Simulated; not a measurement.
# Sb4Se4I4, revPBE with spin-orbit coupling: a self-consistent calculation at fixed positions

Program: an electronic-structure code (development build), plane waves with its own PAW datasets. The cell is strained, with displaced atoms. It was generated, and needn't be a real material.

## Input

Lengths are in Å, energies in eV and positions fractional. Keys for the starting density, mixing and convergence are left out.

```yaml
crystal:
  lattice:
    - [8.972184, -0.024394, -0.055365]
    - [-0.011574, 4.20908, 0.032823]
    - [-0.066275, 0.082809, 10.236682]
  atoms:
    - { symbol: Sb, position: [0.120838, 0.259964, 0.127323] }
    - { symbol: Sb, position: [0.404594, 0.741115, 0.655098] }
    - { symbol: Sb, position: [0.615073, 0.239718, 0.385186] }
    - { symbol: Sb, position: [0.88833, 0.700668, 0.872496] }
    - { symbol: Se, position: [0.835376, 0.288865, 0.063625] }
    - { symbol: Se, position: [0.636196, 0.752912, 0.545332] }
    - { symbol: Se, position: [0.323842, 0.244098, 0.44995] }
    - { symbol: Se, position: [0.171349, 0.770228, 0.949223] }
    - { symbol: I, position: [0.506527, 0.279731, 0.822096] }
    - { symbol: I, position: [0.996154, 0.714757, 0.337343] }
    - { symbol: I, position: [0.01689, 0.227404, 0.67468] }
    - { symbol: I, position: [0.493602, 0.748713, 0.189754] }
kpoints:
  mp_grid: { grid: [2, 4, 2], shift: [0.0, 0.5, 0.5] }
magnetization:
  noncollinear: true
  spin_orbit: true
scf:
  occupations: { method: fermi_dirac }
hamiltonian:
  pseudopotentials: { kind: paw_fr }
  xc: revpbe
basis:
  ecutwfc: 420
```

## Result

- Free energy: -77958.2173 eV per cell, -6496.5181 eV per atom (its zero depends on the PAW datasets)
- Energy extrapolated to zero smearing: -77958.2160 eV per cell
- Valence electrons: 192
- k-points at the start of the run: 8
- Spin: spinor wavefunctions, with every site's spin moment under 0.01 μB

Electrons near each atom are the smooth valence density's integral over a sphere (radii in Å: Sb 1.40, Se 1.40, I 1.40). The spheres may overlap, only waves up to 11 Å⁻¹ are summed, and the values aren't ionic charges.

| Atom | Electrons |
|---|---|
| Sb 1 | 12.87 |
| Sb 2 | 13.09 |
| Sb 3 | 12.96 |
| Sb 4 | 12.88 |
| Se 5 | 14.96 |
| Se 6 | 15.24 |
| Se 7 | 14.86 |
| Se 8 | 14.95 |
| I 9 | 15.15 |
| I 10 | 15.06 |
| I 11 | 15.06 |
| I 12 | 15.08 |

Long-wave Fourier components of the smooth valence density, as its integral over the cell times exp(-iG·r), in electrons:

| h k l | d, Å | Re | Im |
|---|---|---|---|
| 0 0 1 | 10.235 | -2.30 | 0.81 |
| 1 0 0 | 8.972 | -2.99 | -3.01 |
| 1 0 -1 | 6.789 | 27.4 | 1.63 |
| 1 0 1 | 6.705 | 30.7 | -3.37 |
| 0 0 2 | 5.118 | 6.54 | 2.20 |
| 2 0 0 | 4.486 | 36.8 | -4.76 |
| 1 0 -2 | 4.470 | 6.61 | 0.81 |
| 1 0 2 | 4.421 | 0.35 | 2.03 |
| 0 1 0 | 4.209 | -8.18 | -0.07 |
| 2 0 -1 | 4.128 | 4.83 | 0.59 |
| 2 0 1 | 4.090 | -18.6 | 10.7 |
| 0 1 1 | 3.914 | -8.40 | 1.41 |
| 0 1 -1 | 3.871 | -1.98 | -0.10 |
| 1 -1 0 | 3.818 | -2.03 | -1.35 |

This state isn't known to be the ground state.
